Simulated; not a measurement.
# Eu2S8K2P2, r2SCAN: a self-consistent calculation at fixed positions

Program: an electronic-structure code (development build), plane waves with its own PAW datasets. The cell is a known structure type with other elements put in, then strained and with its atoms displaced. It was generated, and needn't be a real material.

## Input

Lengths are in Å, energies in eV and positions fractional. Keys for the starting density, mixing and convergence are left out.

```yaml
crystal:
  lattice:
    - [6.645572, 0.008231, 0.059988]
    - [0.008357, 6.902847, -0.065738]
    - [-2.589851, -0.084778, 8.403445]
  atoms:
    - { symbol: Eu, position: [0.734102, 0.251945, 0.548778] }
    - { symbol: Eu, position: [0.26506, 0.742829, 0.451231] }
    - { symbol: S, position: [0.102817, 0.256993, 0.844335] }
    - { symbol: S, position: [0.901208, 0.748728, 0.157884] }
    - { symbol: S, position: [0.130672, 0.25504, 0.444135] }
    - { symbol: S, position: [0.877312, 0.749593, 0.556874] }
    - { symbol: S, position: [0.49576, 0.012206, 0.254475] }
    - { symbol: S, position: [0.501865, 0.498047, 0.748461] }
    - { symbol: S, position: [0.50897, 0.005292, 0.741428] }
    - { symbol: S, position: [0.500929, 0.50108, 0.2508] }
    - { symbol: K, position: [0.77, 0.24674, 0.073423] }
    - { symbol: K, position: [0.22683, 0.746155, 0.932383] }
    - { symbol: P, position: [0.303576, 0.24362, 0.696798] }
    - { symbol: P, position: [0.698217, 0.759362, 0.30579] }
kpoints:
  mp_grid: { grid: [3, 3, 2], shift: [0.5, 0.0, 0.5] }
magnetization:
  spin_polarized: false
scf:
  occupations: { method: gaussian, width: 0.0136 }
  lower_state_search: standard
hamiltonian:
  pseudopotentials: { kind: paw }
  xc: r2scan
basis:
  ecutwfc: 500
```

## Result

- Free energy: -29412.4692 eV per cell, -2100.8907 eV per atom (its zero depends on the PAW datasets)
- Energy extrapolated to zero smearing: -29412.4657 eV per cell
- Valence electrons: 110
- k-points at the start of the run: 9
- Spin: not polarised

Electrons near each atom are the smooth valence density's integral over a sphere (radii in Å: Eu 1.40, S 1.32, K 1.40, P 1.39). The spheres may overlap, only waves up to 11 Å⁻¹ are summed, and the values aren't ionic charges.

| Atom | Electrons |
|---|---|
| Eu 1 | 14.62 |
| Eu 2 | 14.62 |
| S 3 | 5.38 |
| S 4 | 5.37 |
| S 5 | 5.31 |
| S 6 | 5.32 |
| S 7 | 5.34 |
| S 8 | 5.36 |
| S 9 | 5.40 |
| S 10 | 5.34 |
| K 11 | 7.81 |
| K 12 | 7.80 |
| P 13 | 5.10 |
| P 14 | 4.98 |

Long-wave Fourier components of the smooth valence density, as its integral over the cell times exp(-iG·r), in electrons:

| h k l | d, Å | Re | Im |
|---|---|---|---|
| 0 0 1 | 8.425 | -22.3 | -0.29 |
| 0 1 0 | 6.902 | -0.98 | -0.61 |
| 1 0 0 | 6.369 | -8.28 | 0.00 |
| 1 0 -1 | 5.967 | -2.84 | -0.06 |
| 0 1 -1 | 5.390 | -12.9 | 0.22 |
| 0 1 1 | 5.290 | 13.3 | -0.12 |
| 1 -1 0 | 4.688 | -22.0 | 0.03 |
| 1 1 0 | 4.673 | 21.5 | 2.00 |
| 1 1 -1 | 4.538 | -7.66 | 0.02 |
| 1 0 1 | 4.499 | 8.17 | -0.08 |
| 1 -1 -1 | 4.490 | 8.03 | -0.25 |
| 0 0 2 | 4.213 | 10.7 | -0.48 |
| 1 0 -2 | 4.093 | -10.4 | -0.82 |
| 1 -1 1 | 3.791 | 6.86 | 0.03 |

This state isn't known to be the ground state.
